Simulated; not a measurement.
# Na2O8Pt6, a composed functional: a self-consistent calculation at fixed positions

Program: an electronic-structure code (development build), plane waves with its own PAW datasets. The cell matches entry 1539928 of the Crystallography Open Database, at 1.022 times its volume per atom.

## Input

Lengths are in Å, energies in eV and positions fractional. Keys for the starting density, mixing and convergence are left out.

```yaml
crystal:
  lattice:
    - [5.729824, 0.0, 0.0]
    - [0.0, 5.729824, 0.0]
    - [0.0, 0.0, 5.729824]
  atoms:
    - { symbol: Na, position: [0.0, 0.0, 0.0] }
    - { symbol: Na, position: [0.5, 0.5, 0.5] }
    - { symbol: O, position: [0.25, 0.25, 0.25] }
    - { symbol: O, position: [0.25, 0.75, 0.75] }
    - { symbol: O, position: [0.75, 0.75, 0.25] }
    - { symbol: O, position: [0.75, 0.25, 0.75] }
    - { symbol: O, position: [0.75, 0.75, 0.75] }
    - { symbol: O, position: [0.75, 0.25, 0.25] }
    - { symbol: O, position: [0.25, 0.25, 0.75] }
    - { symbol: O, position: [0.25, 0.75, 0.25] }
    - { symbol: Pt, position: [0.25, 0.0, 0.5] }
    - { symbol: Pt, position: [0.5, 0.75, 0.0] }
    - { symbol: Pt, position: [0.75, 0.0, 0.5] }
    - { symbol: Pt, position: [0.5, 0.25, 0.0] }
    - { symbol: Pt, position: [0.0, 0.5, 0.75] }
    - { symbol: Pt, position: [0.0, 0.5, 0.25] }
kpoints:
  mp_grid: { grid: [3, 3, 3], shift: [0.5, 0.5, 0.5] }
magnetization:
  spin_polarized: false
scf:
  occupations: { method: fermi_dirac }
  lower_state_search: "off"
hamiltonian:
  pseudopotentials: { kind: paw }
  xc: { exchange: { rpbe: 0.48, b88: 0.52 }, correlation: pbe }
basis:
  ecutwfc: 420
```

## Result

- Free energy: -82823.6451 eV per cell, -5176.4778 eV per atom (its zero depends on the PAW datasets)
- Energy extrapolated to zero smearing: -82823.5203 eV per cell
- Valence electrons: 174
- k-points at the start of the run: 4
- Spin: not polarised

Electrons near each atom are the smooth valence density's integral over a sphere (radii in Å: Na 1.40, O 0.95, Pt 1.40). The spheres may overlap, only waves up to 11 Å⁻¹ are summed, and the values aren't ionic charges.

| Atom | Electrons |
|---|---|
| Na 1 | 8.45 |
| Na 2 | 8.45 |
| O 3 | 5.72 |
| O 4 | 5.72 |
| O 5 | 5.72 |
| O 6 | 5.72 |
| O 7 | 5.72 |
| O 8 | 5.72 |
| O 9 | 5.72 |
| O 10 | 5.72 |
| Pt 11 | 17.24 |
| Pt 12 | 17.24 |
| Pt 13 | 17.24 |
| Pt 14 | 17.24 |
| Pt 15 | 17.24 |
| Pt 16 | 17.24 |

Long-wave Fourier components of the smooth valence density, as its integral over the cell times exp(-iG·r), in electrons:

| h k l | d, Å | Re | Im |
|---|---|---|---|
| 0 1 1 | 4.052 | -11.8 | 0.00 |
| 0 1 -1 | 4.052 | -11.8 | 0.00 |
| 1 0 1 | 4.052 | -11.8 | 0.00 |
| 1 0 -1 | 4.052 | -11.8 | 0.00 |
| 1 1 0 | 4.052 | -11.8 | 0.00 |
| 1 -1 0 | 4.052 | -11.8 | 0.00 |
| 0 0 2 | 2.865 | 0.02 | 0.00 |
| 0 2 0 | 2.865 | 0.02 | 0.00 |
| 2 0 0 | 2.865 | 0.02 | 0.00 |
| 0 1 2 | 2.562 | 36.5 | 0.00 |
| 0 1 -2 | 2.562 | 36.5 | 0.00 |
| 0 2 1 | 2.562 | -36.5 | 0.00 |
| 0 2 -1 | 2.562 | -36.5 | 0.00 |
| 1 0 2 | 2.562 | -36.5 | 0.00 |

This state isn't known to be the ground state.
